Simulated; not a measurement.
# Zn2Se4Al2, r2SCAN: a self-consistent calculation at fixed positions

Program: an electronic-structure code (development build), plane waves with its own PAW datasets. The cell is a known structure type with other elements put in, then strained and with its atoms displaced. It was generated, and needn't be a real material.

## Input

Lengths are in Å, energies in eV and positions fractional. Keys for the starting density, mixing and convergence are left out.

```yaml
crystal:
  lattice:
    - [0.008236, 5.922269, 0.017658]
    - [5.899108, 0.008236, -0.024121]
    - [2.97544, 2.949317, -5.345151]
  atoms:
    - { symbol: Zn, position: [0.978078, 0.998615, 0.966603] }
    - { symbol: Zn, position: [0.686365, 0.205687, 0.515496] }
    - { symbol: Se, position: [0.349489, 0.397333, 0.707952] }
    - { symbol: Se, position: [0.594686, 0.144285, 0.266323] }
    - { symbol: Se, position: [0.795295, 0.836475, 0.826787] }
    - { symbol: Se, position: [0.085221, 0.61197, 0.299021] }
    - { symbol: Al, position: [0.498404, 0.525416, 0.979438] }
    - { symbol: Al, position: [0.252267, 0.729574, 0.464657] }
kpoints:
  mp_grid: { grid: [4, 4, 4], shift: [0.0, 0.5, 0.0] }
magnetization:
  spin_polarized: false
scf:
  occupations: { method: gaussian, width: 0.0234 }
  lower_state_search: "off"
hamiltonian:
  pseudopotentials: { kind: paw }
  xc: r2scan
basis:
  ecutwfc: 500
```

## Result

- Free energy: -29645.7343 eV per cell, -3705.7168 eV per atom (its zero depends on the PAW datasets)
- Energy extrapolated to zero smearing: -29645.7337 eV per cell
- Valence electrons: 94
- k-points at the start of the run: 32
- Spin: not polarised

Electrons near each atom are the smooth valence density's integral over a sphere (radii in Å: Zn 1.40, Se 1.40, Al 1.40). The spheres may overlap, only waves up to 11 Å⁻¹ are summed, and the values aren't ionic charges.

| Atom | Electrons |
|---|---|
| Zn 1 | 11.35 |
| Zn 2 | 11.46 |
| Se 3 | 15.28 |
| Se 4 | 15.29 |
| Se 5 | 15.47 |
| Se 6 | 15.24 |
| Al 7 | 2.37 |
| Al 8 | 2.52 |

Long-wave Fourier components of the smooth valence density, as its integral over the cell times exp(-iG·r), in electrons:

| h k l | d, Å | Re | Im |
|---|---|---|---|
| 0 0 1 | 5.342 | -2.99 | 1.70 |
| 1 0 0 | 5.193 | 0.82 | 12.1 |
| 0 1 1 | 5.182 | 11.0 | 14.3 |
| 1 0 1 | 5.167 | 12.4 | 1.13 |
| 0 1 0 | 5.146 | 5.41 | -6.39 |
| 1 1 1 | 4.185 | 2.01 | -9.53 |
| 1 -1 0 | 4.173 | -0.16 | 1.51 |
| 1 -1 -1 | 3.305 | 36.9 | -40.0 |
| 1 1 2 | 3.297 | 15.0 | -34.4 |
| 1 1 0 | 3.292 | 4.21 | 49.4 |
| 1 -1 1 | 3.273 | 13.9 | 47.1 |
| 1 0 -1 | 3.060 | 13.3 | 4.33 |
| 0 1 2 | 3.060 | -1.30 | 4.12 |
| 1 0 2 | 3.044 | -1.03 | 21.9 |

This state isn't known to be the ground state.
